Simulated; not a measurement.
# Li2Te, r2SCAN: a self-consistent calculation at fixed positions

Program: an electronic-structure code (development build), plane waves with its own PAW datasets. The cell is strained, with displaced atoms. It was generated, and needn't be a real material.

## Input

Lengths are in Å, energies in eV and positions fractional. Keys for the starting density, mixing and convergence are left out.

```yaml
crystal:
  lattice:
    - [-0.052668, 3.163739, 3.275814]
    - [3.198217, -0.047304, 3.27045]
    - [3.158513, 3.118671, -0.0076]
  atoms:
    - { symbol: Li, position: [0.248957, 0.227761, 0.284126] }
    - { symbol: Li, position: [0.762691, 0.77739, 0.716938] }
    - { symbol: Te, position: [0.964913, 0.003165, 0.023436] }
kpoints:
  mp_grid: { grid: [5, 5, 5], shift: [0.5, 0.0, 0.5] }
magnetization:
  spin_polarized: false
scf:
  occupations: { method: fermi_dirac }
  lower_state_search: "off"
hamiltonian:
  pseudopotentials: { kind: paw }
  xc: r2scan
basis:
  ecutwfc: 500
```

## Result

- Free energy: -7408.5547 eV per cell, -2469.5182 eV per atom (its zero depends on the PAW datasets)
- Energy extrapolated to zero smearing: -7408.5547 eV per cell
- Valence electrons: 22
- k-points at the start of the run: 63
- Spin: not polarised

Electrons near each atom are the smooth valence density's integral over a sphere (radii in Å: Li 1.40, Te 1.40). The spheres may overlap, only waves up to 11 Å⁻¹ are summed, and the values aren't ionic charges.

| Atom | Electrons |
|---|---|
| Li 1 | 2.66 |
| Li 2 | 2.71 |
| Te 3 | 14.30 |

Long-wave Fourier components of the smooth valence density, as the integral over the cell of the density times exp(-iG·r), in electrons:

| h k l | d, Å | Re | Im |
|---|---|---|---|
| 1 0 0 | 3.752 | 11.2 | 2.47 |
| 0 1 0 | 3.744 | 11.9 | -0.23 |
| 0 0 1 | 3.681 | 10.1 | -1.64 |
| 1 1 1 | 3.669 | 11.1 | 0.59 |
| 1 1 0 | 3.277 | 6.24 | 2.25 |
| 0 1 1 | 3.204 | 6.07 | -1.60 |
| 1 0 1 | 3.164 | 6.15 | 0.88 |
| 1 0 -1 | 2.295 | 9.65 | 2.42 |
| 1 2 1 | 2.286 | 10.2 | 0.00 |
| 1 -1 0 | 2.284 | 10.0 | 1.60 |
| 0 1 -1 | 2.277 | 9.89 | 0.85 |
| 2 1 1 | 2.275 | 9.90 | 1.58 |
| 1 1 2 | 2.219 | 9.77 | -0.82 |
| 2 1 0 | 1.973 | 4.54 | 2.43 |

This state isn't known to be the ground state.
